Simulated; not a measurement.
# BiAgCs2Ge6, PBE: a self-consistent calculation at fixed positions

Program: an electronic-structure code (development build), plane waves with its own PAW datasets. The cell is a known structure type with other elements put in, at an estimated volume. It was generated, and needn't be a real material.

## Input

Lengths are in Å, energies in eV and positions fractional. Keys for the starting density, mixing and convergence are left out.

```yaml
crystal:
  lattice:
    - [0.0, 5.140285, 5.140285]
    - [5.140285, 0.0, 5.140285]
    - [5.140285, 5.140285, 0.0]
  atoms:
    - { symbol: Bi, position: [0.0, 0.0, 0.0] }
    - { symbol: Ag, position: [0.5, 0.5, 0.5] }
    - { symbol: Cs, position: [0.75, 0.75, 0.75] }
    - { symbol: Cs, position: [0.25, 0.25, 0.25] }
    - { symbol: Ge, position: [0.7522, 0.7522, 0.2478] }
    - { symbol: Ge, position: [0.2478, 0.2478, 0.7522] }
    - { symbol: Ge, position: [0.2478, 0.7522, 0.7522] }
    - { symbol: Ge, position: [0.7522, 0.2478, 0.2478] }
    - { symbol: Ge, position: [0.7522, 0.2478, 0.7522] }
    - { symbol: Ge, position: [0.2478, 0.7522, 0.2478] }
kpoints:
  mp_grid: { grid: [3, 3, 3], shift: [0.0, 0.0, 0.0] }
magnetization:
  spin_polarized: false
scf:
  occupations: { method: gaussian, width: 0.0414 }
  lower_state_search: "off"
hamiltonian:
  pseudopotentials: { kind: paw }
  xc: pbe
basis:
  ecutwfc: 420
```

## Result

- Free energy: -57090.0957 eV per cell, -5709.0096 eV per atom (its zero depends on the PAW datasets)
- Energy extrapolated to zero smearing: -57090.0842 eV per cell
- Valence electrons: 136
- k-points at the start of the run: 4
- Spin: not polarised

Electrons near each atom are the smooth valence density's integral over a sphere (radii in Å: Bi 1.40, Ag 1.40, Cs 1.40, Ge 1.40). The spheres may overlap, only waves up to 11 Å⁻¹ are summed, and the values aren't ionic charges.

| Atom | Electrons |
|---|---|
| Bi 1 | 13.32 |
| Ag 2 | 18.34 |
| Cs 3 | 6.74 |
| Cs 4 | 6.74 |
| Ge 5 | 12.72 |
| Ge 6 | 12.72 |
| Ge 7 | 12.72 |
| Ge 8 | 12.72 |
| Ge 9 | 12.72 |
| Ge 10 | 12.72 |

Long-wave Fourier components of the smooth valence density, as its integral over the cell times exp(-iG·r), in electrons:

| h k l | d, Å | Re | Im |
|---|---|---|---|
| 0 1 0 | 5.936 | -3.49 | 0.00 |
| 1 0 0 | 5.936 | -3.49 | 0.00 |
| 1 1 1 | 5.936 | -3.49 | 0.00 |
| 0 0 1 | 5.936 | -3.49 | 0.00 |
| 0 1 1 | 5.140 | 40.1 | 0.00 |
| 1 0 1 | 5.140 | 40.1 | 0.00 |
| 1 1 0 | 5.140 | 40.1 | 0.00 |
| 1 -1 0 | 3.635 | 10.6 | 0.00 |
| 1 2 1 | 3.635 | 10.6 | 0.00 |
| 2 1 1 | 3.635 | 10.6 | 0.00 |
| 0 1 -1 | 3.635 | 10.6 | 0.00 |
| 1 0 -1 | 3.635 | 10.6 | 0.00 |
| 1 1 2 | 3.635 | 10.6 | 0.00 |
| 0 2 1 | 3.100 | -5.04 | 0.00 |

This state isn't known to be the ground state.
